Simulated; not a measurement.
# In8Co12S8, r2SCAN +U: a self-consistent calculation at fixed positions

Program: an electronic-structure code (development build), plane waves with its own PAW datasets. The cell is a slab in vacuum. It was generated, and needn't be a real material.

## Input

Lengths are in Å, energies in eV and positions fractional. Keys for the starting density, mixing and convergence are left out.

```yaml
crystal:
  lattice:
    - [5.313669, 0.0, 0.0]
    - [-2.65982, 4.844788, 0.0]
    - [0.0, 0.0, 33.53097028]
  atoms:
    - { symbol: In, position: [0.968417, 0.033792, 0.26267529] }
    - { symbol: In, position: [0.576947, 0.372386, 0.39716564] }
    - { symbol: In, position: [0.235384, 0.723425, 0.51833183] }
    - { symbol: In, position: [0.848826, 0.955946, 0.66821245] }
    - { symbol: Co, position: [0.454645, 0.531239, 0.25542216] }
    - { symbol: Co, position: [0.101034, 0.825097, 0.40081697] }
    - { symbol: Co, position: [0.756825, 0.105483, 0.53329504] }
    - { symbol: Co, position: [0.342031, 0.482608, 0.65518551] }
    - { symbol: Co, position: [0.774426, 0.701243, 0.31558674] }
    - { symbol: Co, position: [0.420968, 0.011398, 0.46519318] }
    - { symbol: Co, position: [0.008328, 0.348816, 0.59870985] }
    - { symbol: Co, position: [0.667339, 0.623555, 0.72549866] }
    - { symbol: Co, position: [0.928021, 0.527022, 0.25349699] }
    - { symbol: Co, position: [0.597396, 0.854299, 0.39705717] }
    - { symbol: Co, position: [0.155662, 0.157364, 0.5308275] }
    - { symbol: Co, position: [0.815877, 0.479191, 0.65950647] }
    - { symbol: S, position: [0.993716, 0.117068, 0.35889454] }
    - { symbol: S, position: [0.619817, 0.415135, 0.48503338] }
    - { symbol: S, position: [0.242835, 0.704912, 0.62585869] }
    - { symbol: S, position: [0.886579, 0.043147, 0.74650301] }
    - { symbol: S, position: [0.530574, 0.257243, 0.28847719] }
    - { symbol: S, position: [0.228534, 0.580867, 0.43388482] }
    - { symbol: S, position: [0.820792, 0.857789, 0.56228363] }
    - { symbol: S, position: [0.520662, 0.281442, 0.69384182] }
    - { symbol: In, position: [0.264749, 0.739901, 0.32615297] }
    - { symbol: In, position: [0.945882, 0.991395, 0.46334488] }
    - { symbol: In, position: [0.519814, 0.266809, 0.58818974] }
    - { symbol: In, position: [0.210397, 0.629822, 0.7202527] }
kpoints:
  mp_grid: { grid: [4, 4, 1], shift: [0.0, 0.5, 0.0] }
magnetization:
  spin_polarized: false
scf:
  occupations: { method: fermi_dirac }
hamiltonian:
  pseudopotentials: { kind: paw }
  xc: r2scan
  hubbard: { projectors: atomic, sites: [{ species: Co, l: d, u_eff: 6.87 }] }
efield:
  axis: 3
  dipole_correction: true
basis:
  ecutwfc: 500
```

## Result

- Free energy: -113665.2304 eV per cell, -4059.4725 eV per atom (its zero depends on the PAW datasets)
- Energy extrapolated to zero smearing: -113665.0708 eV per cell
- Valence electrons: 356
- k-points at the start of the run: 8
- Spin: not polarised

Electrons near each atom are the smooth valence density's integral over a sphere (radii in Å: In 1.40, Co 1.39, S 1.32). The spheres may overlap, only waves up to 11 Å⁻¹ are summed, and the values aren't ionic charges.

| Atom | Electrons |
|---|---|
| In 1 | 11.47 |
| In 2 | 11.35 |
| In 3 | 11.52 |
| In 4 | 11.42 |
| Co 5 | 16.64 |
| Co 6 | 17.02 |
| Co 7 | 17.85 |
| Co 8 | 17.75 |
| Co 9 | 16.79 |
| Co 10 | 17.35 |
| Co 11 | 17.17 |
| Co 12 | 17.40 |
| Co 13 | 16.46 |
| Co 14 | 16.90 |
| Co 15 | 17.49 |
| Co 16 | 17.70 |
| S 17 | 5.36 |
| S 18 | 5.43 |
| S 19 | 6.21 |
| S 20 | 5.27 |
| S 21 | 5.67 |
| S 22 | 5.63 |
| S 23 | 6.01 |
| S 24 | 6.28 |
| In 25 | 11.39 |
| In 26 | 11.55 |
| In 27 | 11.49 |
| In 28 | 11.39 |

Eigenvalues of the Hubbard occupation matrices (for one spin):

- Co 5 3d: 0.09 0.95 0.97 0.98 0.99
- Co 6 3d: 0.45 0.91 0.91 0.97 0.97
- Co 7 3d: 0.64 0.84 0.91 0.93 0.96
- Co 8 3d: 0.74 0.83 0.90 0.92 0.95
- Co 9 3d: 0.31 0.93 0.95 0.97 0.98
- Co 10 3d: 0.54 0.90 0.92 0.94 0.97
- Co 11 3d: 0.49 0.90 0.92 0.94 0.97
- Co 12 3d: 0.59 0.87 0.91 0.94 0.96
- Co 13 3d: 0.12 0.96 0.96 0.98 0.99
- Co 14 3d: 0.42 0.91 0.92 0.97 0.98
- Co 15 3d: 0.61 0.83 0.91 0.95 0.97
- Co 16 3d: 0.71 0.82 0.90 0.93 0.96

Long-wave Fourier components of the smooth valence density, as its integral over the cell times exp(-iG·r), in electrons:

| h k l | d, Å | Re | Im |
|---|---|---|---|
| 0 0 1 | 33.531 | -211 | -9.66 |
| 0 0 2 | 16.765 | -20.9 | -11.2 |
| 0 0 3 | 11.177 | 60.9 | 18.0 |
| 0 0 4 | 8.383 | 29.8 | 16.5 |
| 0 0 5 | 6.706 | -38.7 | -31.6 |
| 0 0 6 | 5.588 | -25.3 | -12.6 |
| 0 1 0 | 4.845 | -19.2 | 22.8 |
| 0 1 1 | 4.795 | 8.22 | -17.3 |
| 0 1 -1 | 4.795 | -50.7 | 20.9 |
| 0 0 7 | 4.790 | 23.2 | 54.5 |
| 1 -1 0 | 4.660 | 17.5 | 3.44 |
| 1 0 0 | 4.658 | 9.80 | 18.0 |
| 0 1 2 | 4.654 | 26.6 | 2.31 |
| 0 1 -2 | 4.654 | 126 | -79.8 |

This state isn't known to be the ground state.
